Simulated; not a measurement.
# HfCo, r2SCAN: a self-consistent calculation at fixed positions

Program: an electronic-structure code (development build), plane waves with its own PAW datasets. The cell matches entry 1525530 of the Crystallography Open Database, at 1.049 times its volume per atom.

## Input

Lengths are in Å, energies in eV and positions fractional. Keys for the starting density, mixing and convergence are left out.

```yaml
crystal:
  lattice:
    - [3.21501, 0.0, 0.0]
    - [0.0, 3.21501, 0.0]
    - [0.0, 0.0, 3.21501]
  atoms:
    - { symbol: Hf, position: [0.5, 0.5, 0.5] }
    - { symbol: Co, position: [0.0, 0.0, 0.0] }
kpoints:
  mp_grid: { grid: [6, 6, 6], shift: [0.0, 0.0, 0.0] }
magnetization:
  spin_polarized: false
scf:
  occupations: { method: fermi_dirac, width: 0.0473 }
  lower_state_search: "off"
hamiltonian:
  pseudopotentials: { kind: paw }
  xc: r2scan
basis:
  ecutwfc: 500
```

## Result

- Free energy: -20865.0273 eV per cell, -10432.5137 eV per atom (its zero depends on the PAW datasets)
- Energy extrapolated to zero smearing: -20865.0241 eV per cell
- Valence electrons: 43
- k-points at the start of the run: 20
- Spin: not polarised

Electrons near each atom are the smooth valence density's integral over a sphere (radii in Å: Hf 1.40, Co 1.39). The spheres may overlap, only waves up to 11 Å⁻¹ are summed, and the values aren't ionic charges.

| Atom | Electrons |
|---|---|
| Hf 1 | 23.94 |
| Co 2 | 16.74 |

Long-wave Fourier components of the smooth valence density, as its integral over the cell times exp(-iG·r), in electrons:

| h k l | d, Å | Re | Im |
|---|---|---|---|
| 0 0 1 | 3.215 | -5.03 | 0.00 |
| 0 1 0 | 3.215 | -5.03 | 0.00 |
| 1 0 0 | 3.215 | -5.03 | 0.00 |
| 0 1 1 | 2.273 | 24.5 | 0.00 |
| 0 1 -1 | 2.273 | 24.5 | 0.00 |
| 1 0 1 | 2.273 | 24.5 | 0.00 |
| 1 0 -1 | 2.273 | 24.5 | 0.00 |
| 1 1 0 | 2.273 | 24.5 | 0.00 |
| 1 -1 0 | 2.273 | 24.5 | 0.00 |
| 1 1 1 | 1.856 | -2.25 | 0.00 |
| 1 1 -1 | 1.856 | -2.25 | 0.00 |
| 1 -1 1 | 1.856 | -2.25 | 0.00 |
| 1 -1 -1 | 1.856 | -2.25 | 0.00 |
| 0 0 2 | 1.607 | 16.6 | 0.00 |

This state isn't known to be the ground state.
